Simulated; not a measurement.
# Si4C4Pd2Co2O4, r2SCAN: a self-consistent calculation at fixed positions

Program: an electronic-structure code (development build), plane waves with its own PAW datasets. The cell is a stack of two films. It was generated, and needn't be a real material.

## Input

Lengths are in Å, energies in eV and positions fractional. Keys for the starting density, mixing and convergence are left out.

```yaml
crystal:
  lattice:
    - [2.940458, 0.017081, 0.030695]
    - [1.455435, -2.46902, -0.039726]
    - [0.228166, 0.472711, 21.463874]
  atoms:
    - { symbol: Si, position: [0.248238, 0.627224, 0.046549] }
    - { symbol: Si, position: [0.641403, 0.930369, 0.169623] }
    - { symbol: Si, position: [0.937644, 0.258734, 0.293007] }
    - { symbol: Si, position: [0.241701, 0.587724, 0.428626] }
    - { symbol: C, position: [0.550346, 0.948338, 0.073711] }
    - { symbol: C, position: [0.921952, 0.312098, 0.202198] }
    - { symbol: C, position: [0.317426, 0.524639, 0.322055] }
    - { symbol: C, position: [0.622702, 0.958317, 0.443081] }
    - { symbol: Pd, position: [0.02348, 0.949549, 0.710285] }
    - { symbol: Pd, position: [0.641271, 0.665516, 0.957639] }
    - { symbol: Co, position: [0.702874, 0.638375, 0.584935] }
    - { symbol: Co, position: [0.322666, 0.400425, 0.82996] }
    - { symbol: O, position: [0.272658, 0.393677, 0.542129] }
    - { symbol: O, position: [0.962771, 0.025248, 0.789501] }
    - { symbol: O, position: [0.086393, 0.945125, 0.614456] }
    - { symbol: O, position: [0.683594, 0.67381, 0.883824] }
kpoints:
  mp_grid: { grid: [7, 7, 1], shift: [0.5, 0.5, 0.0] }
magnetization:
  spin_polarized: false
scf:
  occupations: { method: gaussian, width: 0.1012 }
  lower_state_search: "off"
hamiltonian:
  pseudopotentials: { kind: paw }
  xc: r2scan
basis:
  ecutwfc: 500
```

## Result

- Free energy: -30058.2504 eV per cell, -1878.6406 eV per atom (its zero depends on the PAW datasets)
- Energy extrapolated to zero smearing: -30058.2317 eV per cell
- Valence electrons: 126
- k-points at the start of the run: 25
- Spin: not polarised

Electrons near each atom are the smooth valence density's integral over a sphere (radii in Å: Si 1.40, C 1.06, Pd 1.40, Co 1.39, O 0.95). The spheres may overlap, only waves up to 11 Å⁻¹ are summed, and the values aren't ionic charges.

| Atom | Electrons |
|---|---|
| Si 1 | 5.17 |
| Si 2 | 4.74 |
| Si 3 | 5.00 |
| Si 4 | 5.22 |
| C 5 | 4.45 |
| C 6 | 4.42 |
| C 7 | 4.33 |
| C 8 | 4.46 |
| Pd 9 | 18.04 |
| Pd 10 | 18.66 |
| Co 11 | 18.93 |
| Co 12 | 17.71 |
| O 13 | 5.75 |
| O 14 | 6.01 |
| O 15 | 5.94 |
| O 16 | 6.10 |

Long-wave Fourier components of the smooth valence density, as its integral over the cell times exp(-iG·r), in electrons:

| h k l | d, Å | Re | Im |
|---|---|---|---|
| 0 0 1 | 21.445 | 2.37 | 40.1 |
| 0 0 2 | 10.722 | 0.09 | -0.22 |
| 0 0 3 | 7.148 | -0.54 | 16.9 |
| 0 0 4 | 5.361 | -3.01 | -9.39 |
| 0 0 5 | 4.289 | 14.7 | 9.19 |
| 0 0 6 | 3.574 | -6.14 | 2.65 |
| 0 0 7 | 3.063 | 19.9 | 7.24 |
| 0 0 8 | 2.681 | -29.1 | 33.9 |
| 1 0 0 | 2.540 | -2.13 | 6.24 |
| 1 0 1 | 2.535 | -7.92 | 8.66 |
| 1 1 0 | 2.516 | -0.62 | -4.84 |
| 1 0 -1 | 2.511 | -12.1 | -4.72 |
| 1 1 -1 | 2.500 | -1.00 | -10.8 |
| 1 1 1 | 2.497 | -6.63 | 5.42 |

This state isn't known to be the ground state.
